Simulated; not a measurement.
# Ta2P2, r2SCAN: a self-consistent calculation at fixed positions

Program: an electronic-structure code (development build), plane waves with its own PAW datasets. The cell matches entry 9008974 of the Crystallography Open Database, at 1.041 times its volume per atom.

## Input

Lengths are in Å, energies in eV and positions fractional. Keys for the starting density, mixing and convergence are left out.

```yaml
crystal:
  lattice:
    - [0.0, 3.375347, 0.0]
    - [3.375347, 0.0, 0.0]
    - [1.687673, 1.687673, -5.772552]
  atoms:
    - { symbol: Ta, position: [0.0, 0.0, 0.0] }
    - { symbol: Ta, position: [0.75, 0.25, 0.5] }
    - { symbol: P, position: [0.5, 0.5, 0.0] }
    - { symbol: P, position: [0.25, 0.75, 0.5] }
kpoints:
  mp_grid: { grid: [6, 6, 3], shift: [0.0, 0.0, 0.0] }
magnetization:
  spin_polarized: false
scf:
  occupations: { method: gaussian, width: 0.0562 }
  lower_state_search: "off"
hamiltonian:
  pseudopotentials: { kind: paw }
  xc: r2scan
basis:
  ecutwfc: 500
```

## Result

- Free energy: -21407.6346 eV per cell, -5351.9086 eV per atom (its zero depends on the PAW datasets)
- Energy extrapolated to zero smearing: -21407.6335 eV per cell
- Valence electrons: 36
- k-points at the start of the run: 34
- Spin: not polarised

Electrons near each atom are the smooth valence density's integral over a sphere (radii in Å: Ta 1.40, P 1.39). The spheres may overlap, only waves up to 11 Å⁻¹ are summed, and the values aren't ionic charges.

| Atom | Electrons |
|---|---|
| Ta 1 | 11.45 |
| Ta 2 | 11.45 |
| P 3 | 5.14 |
| P 4 | 5.14 |

Long-wave Fourier components of the smooth valence density, as the integral over the cell of the density times exp(-iG·r), in electrons:

| h k l | d, Å | Re | Im |
|---|---|---|---|
| 0 1 0 | 3.240 | 5.08 | -5.08 |
| 1 0 0 | 3.240 | 5.08 | 5.08 |
| 0 1 1 | 3.240 | 5.09 | 5.09 |
| 1 0 1 | 3.240 | 5.09 | -5.09 |
| 0 0 2 | 2.886 | 15.9 | 0.00 |
| 0 1 2 | 2.538 | 4.07 | -4.07 |
| 0 1 -1 | 2.538 | 4.07 | 4.07 |
| 1 0 2 | 2.538 | 4.07 | 4.07 |
| 1 0 -1 | 2.538 | 4.07 | -4.07 |
| 1 1 0 | 2.206 | 9.48 | 0.00 |
| 1 1 2 | 2.206 | 9.49 | 0.00 |
| 1 -1 1 | 2.206 | 9.47 | 0.00 |
| 1 -1 -1 | 2.206 | 9.47 | 0.00 |
| 0 1 3 | 1.906 | 2.87 | 2.87 |

This state isn't known to be the ground state.
